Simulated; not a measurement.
# Cl8Ir2, LDA: a self-consistent calculation at fixed positions

Program: an electronic-structure code (development build), plane waves with its own PAW datasets. The cell is a known structure type with other elements put in, at an estimated volume. It was generated, and needn't be a real material.

## Input

Lengths are in Å, energies in eV and positions fractional. Keys for the starting density, mixing and convergence are left out.

```yaml
crystal:
  lattice:
    - [-4.134592, 4.134592, 3.692358]
    - [4.134592, -4.134592, 3.692358]
    - [4.134592, 4.134592, -3.692358]
  atoms:
    - { symbol: Cl, position: [0.352, 0.795, 0.557] }
    - { symbol: Cl, position: [0.795, 0.738, 0.443] }
    - { symbol: Cl, position: [0.738, 0.795, 0.943] }
    - { symbol: Cl, position: [0.795, 0.352, 0.057] }
    - { symbol: Cl, position: [0.648, 0.205, 0.443] }
    - { symbol: Cl, position: [0.205, 0.648, 0.943] }
    - { symbol: Cl, position: [0.262, 0.205, 0.057] }
    - { symbol: Cl, position: [0.205, 0.262, 0.557] }
    - { symbol: Ir, position: [0.125, 0.875, 0.25] }
    - { symbol: Ir, position: [0.875, 0.125, 0.75] }
kpoints:
  mp_grid: { grid: [3, 3, 3], shift: [0.5, 0.5, 0.5] }
magnetization:
  spin_polarized: false
scf:
  occupations: { method: fermi_dirac }
  lower_state_search: "off"
hamiltonian:
  pseudopotentials: { kind: paw }
  xc: lda
basis:
  ecutwfc: 420
```

## Result

- Free energy: -31675.6482 eV per cell, -3167.5648 eV per atom (its zero depends on the PAW datasets)
- Energy extrapolated to zero smearing: -31675.4564 eV per cell
- Valence electrons: 90
- k-points at the start of the run: 6
- Spin: not polarised

Electrons near each atom are the smooth valence density's integral over a sphere (radii in Å: Cl 1.28, Ir 1.40). The spheres may overlap, only waves up to 11 Å⁻¹ are summed, and the values aren't ionic charges.

| Atom | Electrons |
|---|---|
| Cl 1 | 5.98 |
| Cl 2 | 5.98 |
| Cl 3 | 5.98 |
| Cl 4 | 5.98 |
| Cl 5 | 5.98 |
| Cl 6 | 5.98 |
| Cl 7 | 5.98 |
| Cl 8 | 5.98 |
| Ir 9 | 15.27 |
| Ir 10 | 15.27 |

Long-wave Fourier components of the smooth valence density, as its integral over the cell times exp(-iG·r), in electrons:

| h k l | d, Å | Re | Im |
|---|---|---|---|
| 0 1 0 | 5.508 | 18.6 | 0.00 |
| 0 1 -1 | 5.508 | -18.6 | 0.00 |
| 1 0 0 | 5.508 | 18.6 | 0.00 |
| 1 0 -1 | 5.508 | 18.6 | 0.00 |
| 1 -1 1 | 4.135 | -29.0 | 0.00 |
| 1 -1 -1 | 4.135 | 29.0 | 0.00 |
| 0 1 1 | 3.307 | 6.63 | 0.00 |
| 0 1 -2 | 3.307 | -6.63 | 0.00 |
| 1 0 1 | 3.307 | -6.63 | 0.00 |
| 1 0 -2 | 3.307 | -6.63 | 0.00 |
| 1 -2 0 | 3.307 | -6.63 | 0.00 |
| 1 -2 1 | 3.307 | -6.63 | 0.00 |
| 2 -1 0 | 3.307 | -6.63 | 0.00 |
| 2 -1 -1 | 3.307 | 6.63 | 0.00 |

This state isn't known to be the ground state.
